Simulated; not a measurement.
# Er2B4, PBE: a self-consistent calculation at fixed positions

Program: an electronic-structure code (development build), plane waves with its own PAW datasets. The cell matches entry 1510665 of the Crystallography Open Database, at 1.023 times its volume per atom.

## Input

Lengths are in Å, energies in eV and positions fractional. Keys for the starting density, mixing and convergence are left out.

```yaml
crystal:
  lattice:
    - [1.65226144, 2.86179741, 0.0]
    - [-1.65226144, 2.86179741, 3.81833589]
    - [3.30452288, 0.0, 3.81833589]
  atoms:
    - { symbol: Er, position: [0.0, 0.0, 0.0], spin: 3.0 }
    - { symbol: Er, position: [0.5, 0.5, 0.5], spin: 3.0 }
    - { symbol: B, position: [0.25, 0.4167, 0.0833] }
    - { symbol: B, position: [0.75, 0.9167, 0.5833] }
    - { symbol: B, position: [0.24995, 0.08335, 0.41665] }
    - { symbol: B, position: [0.74995, 0.58335, 0.91665] }
kpoints:
  mp_grid: { grid: [6, 4, 4], shift: [0.0, 0.0, 0.0] }
magnetization:
  spin_polarized: true
scf:
  occupations: { method: gaussian, width: 0.0851 }
hamiltonian:
  pseudopotentials: { kind: paw }
  xc: pbe
basis:
  ecutwfc: 420
```

## Result

- Free energy: -24800.9834 eV per cell, -4133.4972 eV per atom (its zero depends on the PAW datasets)
- Energy extrapolated to zero smearing: -24800.9777 eV per cell
- Valence electrons: 56
- k-points at the start of the run: 52 (the crystal's symmetry wasn't imposed)
- Spin: collinear
- Total spin moment of the cell: about 5.5 μB

Electrons near each atom are the smooth valence density's integral over a sphere (radii in Å: Er 1.40, B 1.15). The spheres may overlap, only waves up to 11 Å⁻¹ are summed, and the values aren't ionic charges. The spin moments are the program's own, from other spheres that don't overlap.

| Atom | Electrons | Spin moment, μB |
|---|---|---|
| Er 1 | 20.12 | 2.75 |
| Er 2 | 20.12 | 2.75 |
| B 3 | 2.94 | -0.01 |
| B 4 | 2.93 | 0.01 |
| B 5 | 2.93 | 0.01 |
| B 6 | 2.94 | -0.01 |

Long-wave Fourier components of the smooth valence density, as its integral over the cell times exp(-iG·r), in electrons:

| h k l | d, Å | Re | Im |
|---|---|---|---|
| 0 1 1 | 3.818 | 25.6 | 0.00 |
| 0 1 -1 | 2.862 | 25.3 | 0.00 |
| 1 0 1 | 2.862 | 25.3 | 0.00 |
| 1 1 0 | 2.862 | 25.3 | 0.00 |
| 0 0 2 | 2.290 | 24.9 | 0.00 |
| 0 2 0 | 2.290 | 24.9 | 0.00 |
| 1 1 2 | 2.290 | 24.9 | 0.00 |
| 1 -1 0 | 2.290 | 24.9 | 0.00 |
| 1 0 -1 | 2.290 | 24.9 | 0.00 |
| 1 2 1 | 2.290 | 24.9 | 0.00 |
| 0 2 2 | 1.909 | 20.5 | 0.00 |
| 1 -1 2 | 1.652 | 16.0 | 0.00 |
| 1 2 -1 | 1.652 | 16.0 | 0.00 |
| 2 1 1 | 1.652 | 16.0 | 0.00 |

This state isn't known to be the ground state. An open f shell has many self-consistent states, and a run often ends in a higher one.
